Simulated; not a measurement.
# MoCl6K2, a composed functional +U: a self-consistent calculation at fixed positions

Program: an electronic-structure code (development build), plane waves with its own PAW datasets. The cell is strained, with displaced atoms. It was generated, and needn't be a real material.

## Input

Lengths are in Å, energies in eV and positions fractional. Keys for the starting density, mixing and convergence are left out.

```yaml
crystal:
  lattice:
    - [-0.010622, 4.861373, 4.922285]
    - [4.862857, -0.013057, 4.92472]
    - [4.851642, 4.852593, -0.001842]
  atoms:
    - { symbol: Mo, position: [0.985778, 0.995827, 0.038805] }
    - { symbol: Cl, position: [0.792123, 0.214123, 0.248678] }
    - { symbol: Cl, position: [0.235345, 0.797392, 0.210911] }
    - { symbol: Cl, position: [0.24896, 0.753453, 0.814423] }
    - { symbol: Cl, position: [0.777502, 0.231406, 0.780609] }
    - { symbol: Cl, position: [0.262372, 0.242365, 0.72594] }
    - { symbol: Cl, position: [0.78324, 0.726826, 0.24585] }
    - { symbol: K, position: [0.197965, 0.264203, 0.278327] }
    - { symbol: K, position: [0.765935, 0.703673, 0.794549] }
kpoints:
  mp_grid: { grid: [3, 3, 3], shift: [0.0, 0.0, 0.0] }
magnetization:
  spin_polarized: false
scf:
  occupations: { method: fermi_dirac }
  lower_state_search: "off"
hamiltonian:
  pseudopotentials: { kind: paw }
  xc: { exchange: r2scan, correlation: pbe }
  hubbard:
    projectors: all-electron-ortho-atomic
    sites: [{ species: Mo, l: d, u_eff: 0.81 }]
basis:
  ecutwfc: 500
```

## Result

- Free energy: -14565.4413 eV per cell, -1618.3824 eV per atom (its zero depends on the PAW datasets)
- Energy extrapolated to zero smearing: -14565.3112 eV per cell
- Valence electrons: 74
- k-points at the start of the run: 14
- Spin: not polarised

Electrons near each atom are the smooth valence density's integral over a sphere (radii in Å: Mo 1.40, Cl 1.28, K 1.40). The spheres may overlap, only waves up to 11 Å⁻¹ are summed, and the values aren't ionic charges.

| Atom | Electrons |
|---|---|
| Mo 1 | 13.31 |
| Cl 2 | 6.50 |
| Cl 3 | 6.53 |
| Cl 4 | 6.38 |
| Cl 5 | 6.35 |
| Cl 6 | 6.25 |
| Cl 7 | 6.32 |
| K 8 | 7.82 |
| K 9 | 7.80 |

Eigenvalues of the Hubbard occupation matrices (for one spin):

- Mo 1 4d: 0.36 0.38 0.44 0.47 0.72

Long-wave Fourier components of the smooth valence density, as its integral over the cell times exp(-iG·r), in electrons:

| h k l | d, Å | Re | Im |
|---|---|---|---|
| 0 1 0 | 5.649 | 11.9 | -0.14 |
| 1 0 0 | 5.645 | 18.3 | 0.84 |
| 0 0 1 | 5.632 | 15.9 | -3.17 |
| 1 1 1 | 5.629 | 15.0 | -1.99 |
| 1 1 0 | 4.924 | 7.97 | -2.89 |
| 1 0 1 | 4.864 | 8.43 | -4.07 |
| 0 1 1 | 4.862 | 8.40 | 1.73 |
| 0 1 -1 | 3.462 | 10.7 | 9.22 |
| 1 2 1 | 3.460 | 11.6 | -1.72 |
| 1 0 -1 | 3.460 | 10.9 | 7.52 |
| 2 1 1 | 3.459 | 11.0 | -0.15 |
| 1 -1 0 | 3.446 | 11.2 | 0.19 |
| 1 1 2 | 3.431 | 12.3 | -1.00 |
| 1 2 0 | 2.965 | 11.9 | 1.24 |

This state isn't known to be the ground state.
